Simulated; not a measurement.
# Pt4In2Sr4, PBE: a self-consistent calculation at fixed positions

Program: an electronic-structure code (development build), plane waves with its own PAW datasets. The cell is strained, with displaced atoms. It was generated, and needn't be a real material.

## Input

Lengths are in Å, energies in eV and positions fractional. Keys for the starting density, mixing and convergence are left out.

```yaml
crystal:
  lattice:
    - [5.234037, 3.060896, 0.020102]
    - [5.210774, -3.021019, -0.027912]
    - [1.930484, -0.057457, -7.801084]
  atoms:
    - { symbol: Pt, position: [0.282285, 0.022355, 0.006577] }
    - { symbol: Pt, position: [0.009955, 0.704721, 0.54516] }
    - { symbol: Pt, position: [0.753493, 0.954421, 0.984746] }
    - { symbol: Pt, position: [0.970906, 0.297648, 0.488968] }
    - { symbol: In, position: [0.08276, 0.909319, 0.740459] }
    - { symbol: In, position: [0.88333, 0.113368, 0.241408] }
    - { symbol: Sr, position: [0.501971, 0.190205, 0.66644] }
    - { symbol: Sr, position: [0.840374, 0.473238, 0.847453] }
    - { symbol: Sr, position: [0.498375, 0.795334, 0.332749] }
    - { symbol: Sr, position: [0.180484, 0.463189, 0.167969] }
kpoints:
  mp_grid: { grid: [4, 4, 3], shift: [0.0, 0.0, 0.0] }
magnetization:
  spin_polarized: false
scf:
  occupations: { method: methfessel_paxton, width: 0.03 }
  lower_state_search: "off"
hamiltonian:
  pseudopotentials: { kind: paw }
  xc: pbe
basis:
  ecutwfc: 420
```

## Result

- Free energy: -75470.4019 eV per cell, -7547.0402 eV per atom (its zero depends on the PAW datasets)
- Energy extrapolated to zero smearing: -75470.4020 eV per cell
- Valence electrons: 138
- k-points at the start of the run: 26
- Spin: not polarised

Electrons near each atom are the smooth valence density's integral over a sphere (radii in Å: Pt 1.40, In 1.40, Sr 1.40). The spheres may overlap, only waves up to 11 Å⁻¹ are summed, and the values aren't ionic charges.

| Atom | Electrons |
|---|---|
| Pt 1 | 17.07 |
| Pt 2 | 17.10 |
| Pt 3 | 17.11 |
| Pt 4 | 17.05 |
| In 5 | 11.89 |
| In 6 | 11.61 |
| Sr 7 | 8.13 |
| Sr 8 | 8.19 |
| Sr 9 | 8.10 |
| Sr 10 | 8.15 |

Long-wave Fourier components of the smooth valence density, as its integral over the cell times exp(-iG·r), in electrons:

| h k l | d, Å | Re | Im |
|---|---|---|---|
| 0 0 1 | 7.799 | 1.16 | 3.94 |
| 1 0 0 | 5.241 | 37.0 | 3.54 |
| 0 1 0 | 5.189 | 28.1 | -1.73 |
| 1 1 0 | 5.068 | -5.03 | -0.37 |
| 1 1 1 | 4.813 | -14.3 | 0.15 |
| 0 1 1 | 4.622 | 20.3 | 1.82 |
| 1 0 1 | 4.592 | -20.4 | 4.37 |
| 1 0 -1 | 4.143 | -19.8 | -5.33 |
| 0 1 -1 | 4.070 | 32.1 | -1.07 |
| 0 0 2 | 3.899 | 21.2 | -5.53 |
| 1 1 -1 | 3.847 | 2.83 | 0.18 |
| 1 1 2 | 3.529 | -1.31 | -2.52 |
| 0 1 2 | 3.346 | 4.39 | 1.88 |
| 1 0 2 | 3.309 | -2.56 | -4.19 |

This state isn't known to be the ground state.
